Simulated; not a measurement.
# Pr2Pt4, PBE +U: a self-consistent calculation at fixed positions

Program: an electronic-structure code (development build), plane waves with its own PAW datasets. The cell matches entry 1538203 of the Crystallography Open Database, at 0.981 times its volume per atom.

## Input

Lengths are in Å, energies in eV and positions fractional. Keys for the starting density, mixing and convergence are left out.

```yaml
crystal:
  lattice:
    - [0.0, 3.82959495, 3.82959495]
    - [3.82959495, 0.0, 3.82959495]
    - [3.82959495, 3.82959495, 0.0]
  atoms:
    - { symbol: Pr, position: [0.0, 0.0, 0.0] }
    - { symbol: Pr, position: [0.25, 0.25, 0.25] }
    - { symbol: Pt, position: [0.625, 0.625, 0.625] }
    - { symbol: Pt, position: [0.125, 0.625, 0.625] }
    - { symbol: Pt, position: [0.625, 0.625, 0.125] }
    - { symbol: Pt, position: [0.625, 0.125, 0.625] }
kpoints:
  mp_grid: { grid: [4, 4, 4], shift: [0.0, 0.0, 0.0] }
magnetization:
  spin_polarized: true
scf:
  occupations: { method: fermi_dirac, width: 0.063 }
hamiltonian:
  pseudopotentials: { kind: paw }
  xc: pbe
  hubbard:
    projectors: all-electron-ortho-atomic
    sites: [{ species: Pr, l: f, u_eff: 4.78 }]
basis:
  ecutwfc: 420
```

## Result

- Free energy: -63965.8427 eV per cell, -10660.9738 eV per atom (its zero depends on the PAW datasets)
- Energy extrapolated to zero smearing: -63965.8182 eV per cell
- Valence electrons: 98
- k-points at the start of the run: 36 (the crystal's symmetry wasn't imposed)
- Spin: collinear
- Total spin moment of the cell: about 4.4 μB

Electrons near each atom are the smooth valence density's integral over a sphere (radii in Å: Pr 1.40, Pt 1.40). The spheres may overlap, only waves up to 11 Å⁻¹ are summed, and the values aren't ionic charges. The spin moments are the program's own, from other spheres that don't overlap.

| Atom | Electrons | Spin moment, μB |
|---|---|---|
| Pr 1 | 10.50 | 2.09 |
| Pr 2 | 10.50 | 2.09 |
| Pt 3 | 17.16 | -0.01 |
| Pt 4 | 17.16 | -0.01 |
| Pt 5 | 17.16 | -0.01 |
| Pt 6 | 17.16 | -0.01 |

Long-wave Fourier components of the smooth valence density, as its integral over the cell times exp(-iG·r), in electrons:

| h k l | d, Å | Re | Im |
|---|---|---|---|
| 0 0 1 | 4.422 | -11.5 | 11.5 |
| 0 1 0 | 4.422 | -11.5 | 11.5 |
| 1 0 0 | 4.422 | -11.5 | 11.5 |
| 1 1 1 | 4.422 | -11.5 | -11.5 |
| 0 1 -1 | 2.708 | 9.38 | 0.00 |
| 1 0 -1 | 2.708 | 9.36 | 0.00 |
| 1 1 2 | 2.708 | 9.36 | 0.00 |
| 1 2 1 | 2.708 | 9.38 | 0.00 |
| 1 -1 0 | 2.708 | 9.38 | 0.00 |
| 2 1 1 | 2.708 | 9.36 | 0.00 |
| 1 1 -1 | 2.309 | 14.8 | -14.8 |
| 1 2 0 | 2.309 | 14.9 | 14.9 |
| 2 1 0 | 2.309 | 14.8 | 14.8 |
| 2 2 1 | 2.309 | 14.8 | -14.8 |

This state isn't known to be the ground state. An open f shell has many self-consistent states, and a run often ends in a higher one.
